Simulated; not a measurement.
# Rh, PBEsol: a self-consistent calculation at fixed positions

Program: an electronic-structure code (development build), plane waves with its own PAW datasets. The cell is a known structure type with other elements put in, at an estimated volume. It was generated, and needn't be a real material.

## Input

Lengths are in Å, energies in eV and positions fractional. Keys for the starting density, mixing and convergence are left out.

```yaml
crystal:
  lattice:
    - [0.0, 1.907574, 1.907574]
    - [1.907574, 0.0, 1.907574]
    - [1.907574, 1.907574, 0.0]
  atoms:
    - { symbol: Rh, position: [0.0, 0.0, 0.0] }
kpoints:
  mp_grid: { grid: [8, 8, 8], shift: [0.0, 0.0, 0.0] }
magnetization:
  spin_polarized: false
scf:
  occupations: { method: fermi_dirac }
  lower_state_search: "off"
hamiltonian:
  pseudopotentials: { kind: paw }
  xc: pbesol
basis:
  ecutwfc: 420
```

## Result

- Free energy: -6338.7331 eV per cell, -6338.7331 eV per atom (its zero depends on the PAW datasets)
- Energy extrapolated to zero smearing: -6338.7043 eV per cell
- Valence electrons: 17
- k-points at the start of the run: 29
- Spin: not polarised

Electrons near each atom are the smooth valence density's integral over a sphere (radii in Å: Rh 1.40). The spheres may overlap, only waves up to 11 Å⁻¹ are summed, and the values aren't ionic charges.

| Atom | Electrons |
|---|---|
| Rh 1 | 16.41 |

Long-wave Fourier components of the smooth valence density, as its integral over the cell times exp(-iG·r), in electrons:

| h k l | d, Å | Re | Im |
|---|---|---|---|
| 1 1 1 | 2.203 | 7.61 | 0.00 |
| 0 1 0 | 2.203 | 7.61 | 0.00 |
| 1 0 0 | 2.203 | 7.61 | 0.00 |
| 0 0 1 | 2.203 | 7.61 | 0.00 |
| 0 1 1 | 1.908 | 6.15 | 0.00 |
| 1 0 1 | 1.908 | 6.15 | 0.00 |
| 1 1 0 | 1.908 | 6.15 | 0.00 |
| 1 1 2 | 1.349 | 2.83 | 0.00 |
| 1 2 1 | 1.349 | 2.83 | 0.00 |
| 1 -1 0 | 1.349 | 2.83 | 0.00 |
| 2 1 1 | 1.349 | 2.83 | 0.00 |
| 0 1 -1 | 1.349 | 2.83 | 0.00 |
| 1 0 -1 | 1.349 | 2.83 | 0.00 |
| 0 1 2 | 1.150 | 1.60 | 0.00 |

This state isn't known to be the ground state.
